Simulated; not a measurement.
# ILaBi2O4, PBE: a self-consistent calculation at fixed positions

Program: an electronic-structure code (development build), plane waves with its own PAW datasets. The cell is a known structure type with other elements put in, then strained and with its atoms displaced. It was generated, and needn't be a real material. It carries a charge of -2 e.

## Input

Lengths are in Å, energies in eV and positions fractional. Keys for the starting density, mixing and convergence are left out.

```yaml
crystal:
  lattice:
    - [3.976181, 0.064149, 0.017003]
    - [0.064149, 3.925436, -0.033108]
    - [0.041896, -0.081578, 9.908938]
  atoms:
    - { symbol: I, position: [0.999933, 0.995465, 0.496767] }
    - { symbol: La, position: [0.994572, 0.007582, 0.999071] }
    - { symbol: Bi, position: [0.49781, 0.495284, 0.743281] }
    - { symbol: Bi, position: [0.50797, 0.497774, 0.258006] }
    - { symbol: O, position: [0.506347, 0.002378, 0.865752] }
    - { symbol: O, position: [0.989407, 0.47687, 0.863794] }
    - { symbol: O, position: [0.508511, 0.999871, 0.135901] }
    - { symbol: O, position: [0.988742, 0.493429, 0.133879] }
kpoints:
  mp_grid: { grid: [5, 5, 2], shift: [0.5, 0.5, 0.0] }
magnetization:
  spin_polarized: false
scf:
  occupations: { method: fermi_dirac }
  lower_state_search: "off"
hamiltonian:
  pseudopotentials: { kind: paw }
  xc: pbe
total_charge: -2
basis:
  ecutwfc: 420
```

## Result

- Free energy: -40806.2467 eV per cell, -5100.7808 eV per atom (its zero depends on the PAW datasets)
- Energy extrapolated to zero smearing: -40806.1803 eV per cell
- Valence electrons: 84
- k-points at the start of the run: 26
- Spin: not polarised

Electrons near each atom are the smooth valence density's integral over a sphere (radii in Å: I 1.40, La 1.40, Bi 1.40, O 0.95). The spheres may overlap, only waves up to 11 Å⁻¹ are summed, and the values aren't ionic charges.

| Atom | Electrons |
|---|---|
| I 1 | 15.23 |
| La 2 | 8.60 |
| Bi 3 | 12.87 |
| Bi 4 | 12.87 |
| O 5 | 5.73 |
| O 6 | 5.73 |
| O 7 | 5.72 |
| O 8 | 5.73 |

Long-wave Fourier components of the smooth valence density, as the integral over the cell of the density times exp(-iG·r), in electrons:

| h k l | d, Å | Re | Im |
|---|---|---|---|
| 0 0 1 | 9.908 | 8.04 | -0.25 |
| 0 0 2 | 4.954 | -4.33 | 0.81 |
| 1 0 0 | 3.974 | -1.60 | 1.76 |
| 0 1 0 | 3.924 | -1.55 | -1.39 |
| 1 0 1 | 3.700 | -4.67 | 0.78 |
| 1 0 -1 | 3.677 | -6.00 | 1.08 |
| 0 1 -1 | 3.669 | -5.91 | -0.99 |
| 0 1 1 | 3.627 | -4.68 | -1.47 |
| 0 0 3 | 3.303 | -19.5 | -0.66 |
| 1 0 2 | 3.114 | 31.1 | 0.07 |
| 0 1 -2 | 3.101 | 30.4 | 0.15 |
| 1 0 -2 | 3.087 | 30.8 | -0.57 |
| 0 1 2 | 3.051 | 31.0 | 0.97 |
| 1 1 0 | 2.839 | 10.8 | -0.66 |

This state isn't known to be the ground state.
